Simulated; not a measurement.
# Ag2Na, PBEsol: a self-consistent calculation at fixed positions

Program: an electronic-structure code (development build), plane waves with its own PAW datasets. The cell is a known structure type with other elements put in, then strained and with its atoms displaced. It was generated, and needn't be a real material.

## Input

Lengths are in Å, energies in eV and positions fractional. Keys for the starting density, mixing and convergence are left out.

```yaml
crystal:
  lattice:
    - [2.437154, 4.199956, -0.004217]
    - [-2.434721, 4.198551, -0.002361]
    - [-0.001192, -0.00244, 3.128104]
  atoms:
    - { symbol: Ag, position: [0.337684, 0.327862, 0.513203] }
    - { symbol: Ag, position: [0.657455, 0.670003, 0.490781] }
    - { symbol: Na, position: [0.015052, 0.9772, 0.98668] }
kpoints:
  mp_grid: { grid: [4, 4, 6], shift: [0.0, 0.5, 0.0] }
magnetization:
  spin_polarized: false
scf:
  occupations: { method: fermi_dirac, width: 0.036 }
  lower_state_search: "off"
hamiltonian:
  pseudopotentials: { kind: paw }
  xc: pbesol
basis:
  ecutwfc: 420
```

## Result

- Free energy: -16520.0118 eV per cell, -5506.6706 eV per atom (its zero depends on the PAW datasets)
- Energy extrapolated to zero smearing: -16520.0106 eV per cell
- Valence electrons: 47
- k-points at the start of the run: 48
- Spin: not polarised

Electrons near each atom are the smooth valence density's integral over a sphere (radii in Å: Ag 1.40, Na 1.40). The spheres may overlap, only waves up to 11 Å⁻¹ are summed, and the values aren't ionic charges.

| Atom | Electrons |
|---|---|
| Ag 1 | 17.99 |
| Ag 2 | 17.99 |
| Na 3 | 8.32 |

Long-wave Fourier components of the smooth valence density, as its integral over the cell times exp(-iG·r), in electrons:

| h k l | d, Å | Re | Im |
|---|---|---|---|
| 1 0 0 | 4.215 | -8.96 | -0.96 |
| 0 1 0 | 4.213 | -7.15 | 0.97 |
| 1 1 0 | 4.199 | -7.40 | 0.04 |
| 0 0 1 | 3.128 | -19.1 | 0.89 |
| 1 0 -1 | 2.514 | 16.4 | -0.80 |
| 0 1 -1 | 2.512 | 15.1 | 0.53 |
| 0 1 1 | 2.511 | 17.6 | 1.31 |
| 1 1 -1 | 2.510 | 18.0 | 0.19 |
| 1 0 1 | 2.510 | 19.0 | -0.03 |
| 1 1 1 | 2.507 | 15.3 | 0.90 |
| 1 -1 0 | 2.436 | 26.9 | -1.23 |
| 2 1 0 | 2.428 | 26.9 | 0.51 |
| 1 2 0 | 2.427 | 26.9 | 1.74 |
| 2 0 0 | 2.108 | -2.15 | -1.27 |

This state isn't known to be the ground state.
